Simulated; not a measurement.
# BPd3Nd, a composed functional: a self-consistent calculation at fixed positions

Program: an electronic-structure code (development build), plane waves with its own PAW datasets. The cell is strained, with displaced atoms. It was generated, and needn't be a real material.

## Input

Lengths are in Å, energies in eV and positions fractional. Keys for the starting density, mixing and convergence are left out.

```yaml
crystal:
  lattice:
    - [4.317164, 0.025294, -0.005737]
    - [0.025294, 4.267678, 0.042723]
    - [-0.005737, 0.042723, 4.215035]
  atoms:
    - { symbol: B, position: [0.550052, 0.4712, 0.482487] }
    - { symbol: Pd, position: [0.057548, 0.489012, 0.482487] }
    - { symbol: Pd, position: [0.485698, 0.99864, 0.535084] }
    - { symbol: Pd, position: [0.51069, 0.558082, 0.993321] }
    - { symbol: Nd, position: [0.02428, 0.035033, 0.9943] }
kpoints:
  mp_grid: { grid: [4, 4, 4], shift: [0.0, 0.0, 0.0] }
magnetization:
  spin_polarized: false
scf:
  occupations: { method: tetrahedron }
  lower_state_search: "off"
hamiltonian:
  pseudopotentials: { kind: paw }
  xc: { exchange: rpw86, correlation: pbe }
basis:
  ecutwfc: 420
```

## Result

- Free energy: -28602.5609 eV per cell, -5720.5122 eV per atom (its zero depends on the PAW datasets)
- Valence electrons: 71
- k-points at the start of the run: 36
- Spin: not polarised

Electrons near each atom are the smooth valence density's integral over a sphere (radii in Å: B 1.15, Pd 1.40, Nd 1.40). The spheres may overlap, only waves up to 11 Å⁻¹ are summed, and the values aren't ionic charges.

| Atom | Electrons |
|---|---|
| B 1 | 3.15 |
| Pd 2 | 17.56 |
| Pd 3 | 17.60 |
| Pd 4 | 17.56 |
| Nd 5 | 11.64 |

Long-wave Fourier components of the smooth valence density, as its integral over the cell times exp(-iG·r), in electrons:

| h k l | d, Å | Re | Im |
|---|---|---|---|
| 1 0 0 | 4.317 | -8.00 | -6.22 |
| 0 1 0 | 4.267 | -6.36 | 1.84 |
| 0 0 1 | 4.214 | -6.70 | 2.26 |
| 1 1 0 | 3.053 | -4.76 | -5.33 |
| 0 1 1 | 3.029 | -3.25 | 7.54 |
| 1 0 -1 | 3.020 | -3.23 | 8.35 |
| 1 -1 0 | 3.017 | -3.36 | 7.12 |
| 1 0 1 | 3.011 | -3.56 | 0.63 |
| 0 1 -1 | 2.969 | -2.76 | -0.05 |
| 1 1 1 | 2.487 | 32.1 | -8.32 |
| 1 -1 -1 | 2.472 | 31.1 | 1.07 |
| 1 1 -1 | 2.458 | 30.2 | -6.87 |
| 1 -1 1 | 2.434 | 31.4 | -0.30 |
| 2 0 0 | 2.159 | 26.5 | -6.60 |

This state isn't known to be the ground state.
